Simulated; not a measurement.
# Sr2Zr2F12, r2SCAN: a self-consistent calculation at fixed positions

Program: an electronic-structure code (development build), plane waves with its own PAW datasets. The cell is a known structure type with other elements put in, at an estimated volume, with no exact symmetry. It was generated, and needn't be a real material.

## Input

Lengths are in Å, energies in eV and positions fractional. Keys for the starting density, mixing and convergence are left out.

```yaml
crystal:
  lattice:
    - [5.49619153, 0.01414665, -0.01488768]
    - [0.01414665, 5.40999605, -0.10256219]
    - [-0.02178438, -0.15006858, 8.05254467]
  atoms:
    - { symbol: Sr, position: [0.992018, 0.99911, 0.500852] }
    - { symbol: Sr, position: [0.000848, 0.001414, 0.002141] }
    - { symbol: Zr, position: [0.530416, 0.495426, 0.762249] }
    - { symbol: Zr, position: [0.496411, 0.51062, 0.24995] }
    - { symbol: F, position: [0.216276, 0.271956, 0.317448] }
    - { symbol: F, position: [0.734143, 0.21944, 0.820033] }
    - { symbol: F, position: [0.786236, 0.732936, 0.320894] }
    - { symbol: F, position: [0.254921, 0.795885, 0.81215] }
    - { symbol: F, position: [0.789195, 0.736239, 0.691289] }
    - { symbol: F, position: [0.25134, 0.79384, 0.174355] }
    - { symbol: F, position: [0.216656, 0.255846, 0.687561] }
    - { symbol: F, position: [0.746455, 0.213981, 0.181033] }
    - { symbol: F, position: [0.349134, 0.678508, 0.496216] }
    - { symbol: F, position: [0.325823, 0.350117, 0.002657] }
    - { symbol: F, position: [0.649294, 0.309284, 0.506519] }
    - { symbol: F, position: [0.695249, 0.665275, 0.995512] }
kpoints:
  mp_grid: { grid: [4, 4, 3], shift: [0.5, 0.0, 0.0] }
magnetization:
  spin_polarized: false
scf:
  occupations: { method: fermi_dirac }
  lower_state_search: "off"
hamiltonian:
  pseudopotentials: { kind: paw }
  xc: r2scan
basis:
  ecutwfc: 500
```

## Result

- Free energy: -25247.1669 eV per cell, -1577.9479 eV per atom (its zero depends on the PAW datasets)
- Energy extrapolated to zero smearing: -25247.1669 eV per cell
- Valence electrons: 128
- k-points at the start of the run: 24
- Spin: not polarised

Electrons near each atom are the smooth valence density's integral over a sphere (radii in Å: Sr 1.40, Zr 1.40, F 0.96). The spheres may overlap, only waves up to 11 Å⁻¹ are summed, and the values aren't ionic charges.

| Atom | Electrons |
|---|---|
| Sr 1 | 8.03 |
| Sr 2 | 8.09 |
| Zr 3 | 9.86 |
| Zr 4 | 9.69 |
| F 5 | 6.74 |
| F 6 | 6.79 |
| F 7 | 6.76 |
| F 8 | 6.73 |
| F 9 | 6.76 |
| F 10 | 6.75 |
| F 11 | 6.73 |
| F 12 | 6.75 |
| F 13 | 6.71 |
| F 14 | 6.72 |
| F 15 | 6.72 |
| F 16 | 6.74 |

Long-wave Fourier components of the smooth valence density, as the integral over the cell of the density times exp(-iG·r), in electrons:

| h k l | d, Å | Re | Im |
|---|---|---|---|
| 0 0 1 | 8.048 | 1.44 | 0.65 |
| 1 0 0 | 5.496 | -11.1 | 1.86 |
| 0 1 0 | 5.407 | -11.5 | 0.22 |
| 0 1 -1 | 4.568 | 0.48 | -0.19 |
| 1 0 -1 | 4.550 | 1.18 | 0.60 |
| 1 0 1 | 4.528 | -2.85 | -0.21 |
| 0 1 1 | 4.412 | 1.68 | 0.84 |
| 0 0 2 | 4.024 | -10.6 | 1.10 |
| 1 1 0 | 3.864 | 30.5 | -0.12 |
| 1 -1 0 | 3.845 | 31.0 | -2.45 |
| 1 1 -1 | 3.526 | 0.20 | -0.20 |
| 1 -1 1 | 3.501 | 3.09 | -1.22 |
| 1 1 1 | 3.443 | 2.73 | -0.63 |
| 1 -1 -1 | 3.439 | -4.10 | -1.12 |

This state isn't known to be the ground state.
